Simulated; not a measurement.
# Ru3LuMg2, r2SCAN: a self-consistent calculation at fixed positions

Program: an electronic-structure code (development build), plane waves with its own PAW datasets. The cell is a known structure type with other elements put in, then strained and with its atoms displaced. It was generated, and needn't be a real material.

## Input

Lengths are in Å, energies in eV and positions fractional. Keys for the starting density, mixing and convergence are left out.

```yaml
crystal:
  lattice:
    - [2.88976, 5.054702, -0.070397]
    - [-2.801544, 5.003771, -0.008232]
    - [-0.034471, -0.025173, 3.185235]
  atoms:
    - { symbol: Ru, position: [0.493721, 0.508262, 0.498391] }
    - { symbol: Ru, position: [0.498215, 0.995934, 0.507079] }
    - { symbol: Ru, position: [0.999167, 0.502214, 0.505031] }
    - { symbol: Lu, position: [0.998425, 0.003746, 0.99288] }
    - { symbol: Mg, position: [0.333704, 0.337766, 0.002199] }
    - { symbol: Mg, position: [0.678299, 0.6578, 0.997942] }
kpoints:
  mp_grid: { grid: [4, 4, 6], shift: [0.0, 0.0, 0.5] }
magnetization:
  spin_polarized: false
scf:
  occupations: { method: fermi_dirac, width: 0.0329 }
  lower_state_search: "off"
hamiltonian:
  pseudopotentials: { kind: paw }
  xc: r2scan
basis:
  ecutwfc: 500
```

## Result

- Free energy: -36263.3586 eV per cell, -6043.8931 eV per atom (its zero depends on the PAW datasets)
- Energy extrapolated to zero smearing: -36263.3458 eV per cell
- Valence electrons: 93
- k-points at the start of the run: 48
- Spin: not polarised

Electrons near each atom are the smooth valence density's integral over a sphere (radii in Å: Ru 1.40, Lu 1.40, Mg 1.40). The spheres may overlap, only waves up to 11 Å⁻¹ are summed, and the values aren't ionic charges.

| Atom | Electrons |
|---|---|
| Ru 1 | 15.43 |
| Ru 2 | 15.42 |
| Ru 3 | 15.47 |
| Lu 4 | 22.77 |
| Mg 5 | 10.62 |
| Mg 6 | 10.72 |

Long-wave Fourier components of the smooth valence density, as its integral over the cell times exp(-iG·r), in electrons:

| h k l | d, Å | Re | Im |
|---|---|---|---|
| 1 1 0 | 5.028 | -0.50 | -0.63 |
| 1 0 0 | 4.989 | -0.04 | -0.08 |
| 0 1 0 | 4.915 | -1.21 | 0.57 |
| 0 0 1 | 3.184 | 1.74 | 1.47 |
| 2 1 0 | 2.910 | 21.4 | -0.70 |
| 1 2 0 | 2.866 | 21.4 | -0.95 |
| 1 -1 0 | 2.845 | 21.2 | 0.64 |
| 1 0 -1 | 2.717 | 18.7 | 0.08 |
| 1 1 -1 | 2.709 | 17.9 | 0.34 |
| 0 1 1 | 2.686 | 17.3 | -0.36 |
| 1 1 1 | 2.672 | 18.1 | 0.26 |
| 0 1 -1 | 2.659 | 17.4 | -2.17 |
| 1 0 1 | 2.652 | 17.9 | 1.47 |
| 2 2 0 | 2.514 | 32.6 | 0.15 |

This state isn't known to be the ground state.
